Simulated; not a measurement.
# NH3, r2SCAN: a self-consistent calculation at fixed positions

Program: an electronic-structure code (development build), plane waves with its own PAW datasets. The system is an isolated atom, molecule or cluster in a periodic box.

## Input

Lengths are in Å, energies in eV and positions fractional. Keys for the starting density, mixing and convergence are left out.

```yaml
crystal:
  lattice:
    - [10.515326, 0.0, 0.0]
    - [0.0, 10.273836, 0.0]
    - [0.0, 0.0, 10.478807]
  atoms:
    - { symbol: "N", position: [0.526568134, 0.535015847, 0.528777397] }
    - { symbol: H, position: [0.43479926, 0.554980628, 0.511515773] }
    - { symbol: H, position: [0.53306547, 0.445019372, 0.563685458] }
    - { symbol: H, position: [0.56520074, 0.5336795, 0.436314542] }
kpoints:
  mp_grid: { grid: [1, 1, 1], shift: [0.0, 0.0, 0.0] }
magnetization:
  spin_polarized: false
scf:
  occupations: { method: fermi_dirac, width: 0.0803 }
  lower_state_search: "off"
hamiltonian:
  pseudopotentials: { kind: paw }
  xc: r2scan
basis:
  ecutwfc: 500
```

## Result

- Free energy: -433.6056 eV per cell, -108.4014 eV per atom (its zero depends on the PAW datasets)
- Energy extrapolated to zero smearing: -433.6056 eV per cell
- Valence electrons: 8
- k-points at the start of the run: 1
- Spin: not polarised

Electrons near each atom are the smooth valence density's integral over a sphere (radii in Å: N 1.02, H 0.66). The spheres may overlap, only waves up to 11 Å⁻¹ are summed, and the values aren't ionic charges.

| Atom | Electrons |
|---|---|
| N 1 | 5.46 |
| H 2 | 0.99 |
| H 3 | 1.00 |
| H 4 | 0.91 |

Long-wave Fourier components of the smooth valence density, as its integral over the cell times exp(-iG·r), in electrons:

| h k l | d, Å | Re | Im |
|---|---|---|---|
| 1 0 0 | 10.515 | -7.49 | 1.08 |
| 0 0 1 | 10.479 | -7.48 | 1.04 |
| 0 1 0 | 10.274 | -7.44 | 1.37 |
| 1 0 1 | 7.423 | 6.90 | -1.98 |
| 1 0 -1 | 7.423 | 7.13 | 0.01 |
| 1 1 0 | 7.349 | 6.83 | -2.27 |
| 1 -1 0 | 7.349 | 7.11 | 0.26 |
| 0 1 1 | 7.336 | 6.85 | -2.25 |
| 0 1 -1 | 7.336 | 7.09 | -0.33 |
| 1 1 1 | 6.017 | -6.20 | 3.04 |
| 1 1 -1 | 6.017 | -6.62 | 1.20 |
| 1 -1 1 | 6.017 | -6.68 | 0.64 |
| 1 -1 -1 | 6.017 | -6.65 | -1.20 |
| 2 0 0 | 5.258 | 6.15 | -1.88 |

This state isn't known to be the ground state.
